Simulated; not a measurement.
# NdO, PBEsol: a self-consistent calculation at fixed positions

Program: an electronic-structure code (development build), plane waves with its own PAW datasets. The cell is a known structure type with other elements put in, then strained and with its atoms displaced. It was generated, and needn't be a real material.

## Input

Lengths are in Å, energies in eV and positions fractional. Keys for the starting density, mixing and convergence are left out.

```yaml
crystal:
  lattice:
    - [-0.000267, 2.44866, 2.449364]
    - [2.448566, -2.0e-05, 2.449117]
    - [2.448738, 2.448586, -0.000192]
  atoms:
    - { symbol: Nd, position: [0.946241, 0.980126, 0.00587] }
    - { symbol: O, position: [0.525596, 0.519784, 0.527374] }
kpoints:
  mp_grid: { grid: [6, 6, 6], shift: [0.0, 0.0, 0.0] }
magnetization:
  spin_polarized: false
scf:
  occupations: { method: fermi_dirac }
  lower_state_search: "off"
hamiltonian:
  pseudopotentials: { kind: paw }
  xc: pbesol
basis:
  ecutwfc: 420
```

## Result

- Free energy: -7798.2694 eV per cell, -3899.1347 eV per atom (its zero depends on the PAW datasets)
- Energy extrapolated to zero smearing: -7798.0636 eV per cell
- Valence electrons: 20
- k-points at the start of the run: 112
- Spin: not polarised

Electrons near each atom are the smooth valence density's integral over a sphere (radii in Å: Nd 1.40, O 0.95). The spheres may overlap, only waves up to 11 Å⁻¹ are summed, and the values aren't ionic charges.

| Atom | Electrons |
|---|---|
| Nd 1 | 11.89 |
| O 2 | 5.70 |

Long-wave Fourier components of the smooth valence density, as its integral over the cell times exp(-iG·r), in electrons:

| h k l | d, Å | Re | Im |
|---|---|---|---|
| 1 0 0 | 2.828 | 1.52 | 2.71 |
| 0 0 1 | 2.828 | 1.86 | 0.51 |
| 0 1 0 | 2.828 | 1.79 | 1.29 |
| 1 1 1 | 2.828 | 1.73 | 4.41 |
| 1 1 0 | 2.449 | 7.99 | 1.08 |
| 0 1 1 | 2.449 | 8.47 | -0.69 |
| 1 0 1 | 2.449 | 8.22 | 0.18 |
| 1 0 -1 | 1.732 | 4.25 | 0.74 |
| 2 1 1 | 1.732 | 3.40 | -0.06 |
| 0 1 -1 | 1.732 | 4.34 | 0.43 |
| 1 2 1 | 1.732 | 3.71 | -0.32 |
| 1 -1 0 | 1.732 | 4.34 | 0.32 |
| 1 1 2 | 1.732 | 3.78 | -0.69 |
| 2 1 0 | 1.477 | -0.89 | 1.40 |

This state isn't known to be the ground state.
